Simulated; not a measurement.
# Cu3SbSi4, PBE: a self-consistent calculation at fixed positions

Program: an electronic-structure code (development build), plane waves with its own PAW datasets. The cell is a known structure type with other elements put in, at an estimated volume. It was generated, and needn't be a real material.

## Input

Lengths are in Å, energies in eV and positions fractional. Keys for the starting density, mixing and convergence are left out.

```yaml
crystal:
  lattice:
    - [0.0, 5.21378388, 0.0]
    - [5.21378388, 0.0, 0.0]
    - [2.60689144, 2.60689144, -5.1945339]
  atoms:
    - { symbol: Cu, position: [0.5, 0.5, 0.0], spin: 1.0 }
    - { symbol: Sb, position: [0.0, 0.0, 0.0] }
    - { symbol: Si, position: [0.61081, 0.61081, 0.26258] }
    - { symbol: Si, position: [0.38919, 0.87339, 0.73742] }
    - { symbol: Si, position: [0.12661, 0.12661, 0.26258] }
    - { symbol: Si, position: [0.87339, 0.38919, 0.73742] }
    - { symbol: Cu, position: [0.75, 0.25, 0.5], spin: 1.0 }
    - { symbol: Cu, position: [0.25, 0.75, 0.5], spin: 1.0 }
kpoints:
  mp_grid: { grid: [4, 4, 4], shift: [0.0, 0.0, 0.5] }
magnetization:
  spin_polarized: true
scf:
  occupations: { method: fermi_dirac }
hamiltonian:
  pseudopotentials: { kind: paw }
  xc: pbe
basis:
  ecutwfc: 420
```

## Result

- Free energy: -28897.5320 eV per cell, -3612.1915 eV per atom (its zero depends on the PAW datasets)
- Energy extrapolated to zero smearing: -28897.4712 eV per cell
- Valence electrons: 88
- k-points at the start of the run: 11
- Spin: collinear, with every site's spin moment under 0.01 μB

Electrons near each atom are the smooth valence density's integral over a sphere (radii in Å: Cu 1.40, Sb 1.40, Si 1.40). The spheres may overlap, only waves up to 11 Å⁻¹ are summed, and the values aren't ionic charges.

| Atom | Electrons |
|---|---|
| Cu 1 | 18.97 |
| Sb 2 | 13.73 |
| Si 3 | 3.73 |
| Si 4 | 3.73 |
| Si 5 | 3.73 |
| Si 6 | 3.73 |
| Cu 7 | 19.08 |
| Cu 8 | 19.08 |

Long-wave Fourier components of the smooth valence density, as its integral over the cell times exp(-iG·r), in electrons:

| h k l | d, Å | Re | Im |
|---|---|---|---|
| 0 0 1 | 5.194 | -5.84 | 0.00 |
| 0 1 0 | 4.660 | -5.48 | 0.00 |
| 0 1 1 | 4.660 | -5.48 | 0.00 |
| 1 0 0 | 4.660 | -5.48 | 0.00 |
| 1 0 1 | 4.660 | -5.48 | 0.00 |
| 1 1 1 | 3.687 | -5.49 | 0.00 |
| 1 -1 0 | 3.687 | -5.49 | 0.00 |
| 1 1 2 | 3.006 | 52.5 | 4.20 |
| 1 1 0 | 3.006 | 52.5 | -4.20 |
| 1 -1 1 | 3.006 | 52.5 | -4.20 |
| 1 -1 -1 | 3.006 | 52.5 | 4.20 |
| 0 1 -1 | 2.885 | -5.48 | 0.00 |
| 0 1 2 | 2.885 | -5.48 | 0.00 |
| 1 0 2 | 2.885 | -5.48 | 0.00 |

This state isn't known to be the ground state.
